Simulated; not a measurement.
# Cu8CdYb2, r2SCAN: a self-consistent calculation at fixed positions

Program: an electronic-structure code (development build), plane waves with its own PAW datasets. The cell is a crystal's, with a point defect. It was generated, and needn't be a real material.

## Input

Lengths are in Å, energies in eV and positions fractional. Keys for the starting density, mixing and convergence are left out.

```yaml
crystal:
  lattice:
    - [-3.548011, 7.244642, 3.409689]
    - [3.640566, -0.088987, 3.680218]
    - [3.542887, 3.615413, 0.008692]
  atoms:
    - { symbol: Cu, position: [0.198571, 0.563126, 0.382192] }
    - { symbol: Cu, position: [0.677879, 0.047269, 0.380253] }
    - { symbol: Cu, position: [0.434604, 0.804476, 0.364651] }
    - { symbol: Cu, position: [0.945185, 0.321533, 0.35282] }
    - { symbol: Cu, position: [0.180928, 0.547861, 0.892667] }
    - { symbol: Cu, position: [0.672563, 0.053675, 0.869808] }
    - { symbol: Cu, position: [0.187991, 0.045744, 0.382464] }
    - { symbol: Cu, position: [0.67383, 0.577465, 0.357117] }
    - { symbol: Cd, position: [0.489817, 0.502551, 0.994223] }
    - { symbol: Yb, position: [0.374924, 0.162727, 0.739325] }
    - { symbol: Yb, position: [0.865381, 0.615885, 0.75969] }
kpoints:
  mp_grid: { grid: [3, 4, 4], shift: [0.0, 0.5, 0.5] }
magnetization:
  spin_polarized: false
scf:
  occupations: { method: cold, width: 0.0176 }
  lower_state_search: standard
hamiltonian:
  pseudopotentials: { kind: paw }
  xc: r2scan
basis:
  ecutwfc: 500
```

## Result

- Free energy: -88930.0698 eV per cell, -8084.5518 eV per atom (its zero depends on the PAW datasets)
- Energy extrapolated to zero smearing: -88930.0700 eV per cell
- Valence electrons: 220
- k-points at the start of the run: 24
- Spin: not polarised

Electrons near each atom are the smooth valence density's integral over a sphere (radii in Å: Cu 1.40, Cd 1.40, Yb 1.40). The spheres may overlap, only waves up to 11 Å⁻¹ are summed, and the values aren't ionic charges.

| Atom | Electrons |
|---|---|
| Cu 1 | 18.66 |
| Cu 2 | 18.62 |
| Cu 3 | 18.78 |
| Cu 4 | 18.52 |
| Cu 5 | 18.67 |
| Cu 6 | 18.65 |
| Cu 7 | 18.59 |
| Cu 8 | 18.63 |
| Cd 9 | 18.81 |
| Yb 10 | 22.08 |
| Yb 11 | 22.04 |

Long-wave Fourier components of the smooth valence density, as its integral over the cell times exp(-iG·r), in electrons:

| h k l | d, Å | Re | Im |
|---|---|---|---|
| 1 0 0 | 8.156 | -23.8 | -3.41 |
| 0 1 0 | 4.443 | -20.8 | 1.28 |
| 1 0 1 | 4.386 | -14.0 | 2.29 |
| 0 1 1 | 4.331 | -13.4 | -3.26 |
| 1 -1 0 | 4.287 | -23.7 | 12.4 |
| 1 1 1 | 4.150 | -38.4 | 3.31 |
| 0 0 1 | 4.134 | -27.1 | -10.5 |
| 2 0 0 | 4.078 | -26.6 | -11.1 |
| 2 0 1 | 3.639 | -18.1 | -0.34 |
| 1 1 0 | 3.604 | -25.3 | 2.54 |
| 1 -1 -1 | 3.566 | -25.7 | -3.46 |
| 2 -1 0 | 3.367 | -17.1 | -4.11 |
| 2 1 1 | 3.281 | -9.65 | 4.62 |
| 1 0 -1 | 3.242 | -8.76 | 3.24 |

This state isn't known to be the ground state.
